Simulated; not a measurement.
# K2As2F12, PBE: a self-consistent calculation at fixed positions

Program: an electronic-structure code (development build), plane waves with its own PAW datasets. The cell is strained, with displaced atoms. It was generated, and needn't be a real material.

## Input

Lengths are in Å, energies in eV and positions fractional. Keys for the starting density, mixing and convergence are left out.

```yaml
crystal:
  lattice:
    - [3.678288, 6.376404, 0.050422]
    - [-3.67621, 2.143477, 2.434545]
    - [3.685126, -2.090998, 4.836679]
  atoms:
    - { symbol: K, position: [0.993595, 0.460693, 0.491169] }
    - { symbol: K, position: [0.528475, 0.487821, 0.988937] }
    - { symbol: As, position: [0.982825, 0.998397, 0.997713] }
    - { symbol: As, position: [0.514728, 0.996384, 0.530412] }
    - { symbol: F, position: [0.155132, 0.181186, 0.086279] }
    - { symbol: F, position: [0.664299, 0.21413, 0.598409] }
    - { symbol: F, position: [0.348468, 0.275857, 0.561264] }
    - { symbol: F, position: [0.837194, 0.292347, 0.085815] }
    - { symbol: F, position: [0.4978, 0.903941, 0.748611] }
    - { symbol: F, position: [0.997144, 0.944858, 0.246578] }
    - { symbol: F, position: [0.339352, 0.769995, 0.421344] }
    - { symbol: F, position: [0.844084, 0.810697, 0.934283] }
    - { symbol: F, position: [0.117707, 0.710946, 0.902019] }
    - { symbol: F, position: [0.675939, 0.709904, 0.420422] }
    - { symbol: F, position: [0.034626, 0.075874, 0.74703] }
    - { symbol: F, position: [0.54048, 0.10516, 0.247397] }
kpoints:
  mp_grid: { grid: [3, 4, 3], shift: [0.0, 0.0, 0.0] }
magnetization:
  spin_polarized: false
scf:
  occupations: { method: fermi_dirac }
  lower_state_search: "off"
hamiltonian:
  pseudopotentials: { kind: paw }
  xc: pbe
basis:
  ecutwfc: 420
```

## Result

- Free energy: -22486.5808 eV per cell, -1405.4113 eV per atom (its zero depends on the PAW datasets)
- Energy extrapolated to zero smearing: -22486.5808 eV per cell
- Valence electrons: 132
- k-points at the start of the run: 19
- Spin: not polarised

Electrons near each atom are the smooth valence density's integral over a sphere (radii in Å: K 1.40, As 1.40, F 0.96). The spheres may overlap, only waves up to 11 Å⁻¹ are summed, and the values aren't ionic charges.

| Atom | Electrons |
|---|---|
| K 1 | 7.81 |
| K 2 | 7.80 |
| As 3 | 20.31 |
| As 4 | 18.08 |
| F 5 | 6.91 |
| F 6 | 6.96 |
| F 7 | 6.73 |
| F 8 | 6.77 |
| F 9 | 6.93 |
| F 10 | 6.86 |
| F 11 | 6.73 |
| F 12 | 7.34 |
| F 13 | 6.83 |
| F 14 | 6.71 |
| F 15 | 6.77 |
| F 16 | 6.67 |

Long-wave Fourier components of the smooth valence density, as its integral over the cell times exp(-iG·r), in electrons:

| h k l | d, Å | Re | Im |
|---|---|---|---|
| 1 0 0 | 7.361 | 2.30 | 6.36 |
| 0 0 1 | 6.302 | -0.07 | 2.20 |
| 1 0 1 | 4.815 | 37.5 | -0.08 |
| 0 1 0 | 4.805 | 34.2 | -2.77 |
| 1 0 -1 | 4.760 | 32.5 | 5.57 |
| 0 1 -1 | 4.249 | 4.96 | -1.34 |
| 1 1 0 | 4.041 | 2.65 | 0.69 |
| 1 -1 0 | 4.006 | 2.11 | -0.05 |
| 1 1 -1 | 3.681 | 36.9 | 4.72 |
| 2 0 0 | 3.680 | 37.7 | -6.08 |
| 1 -1 1 | 3.679 | 31.6 | -6.56 |
| 0 1 1 | 3.501 | -0.35 | 3.07 |
| 2 0 1 | 3.194 | 5.61 | 4.78 |
| 1 1 1 | 3.178 | 27.2 | -0.63 |

This state isn't known to be the ground state.
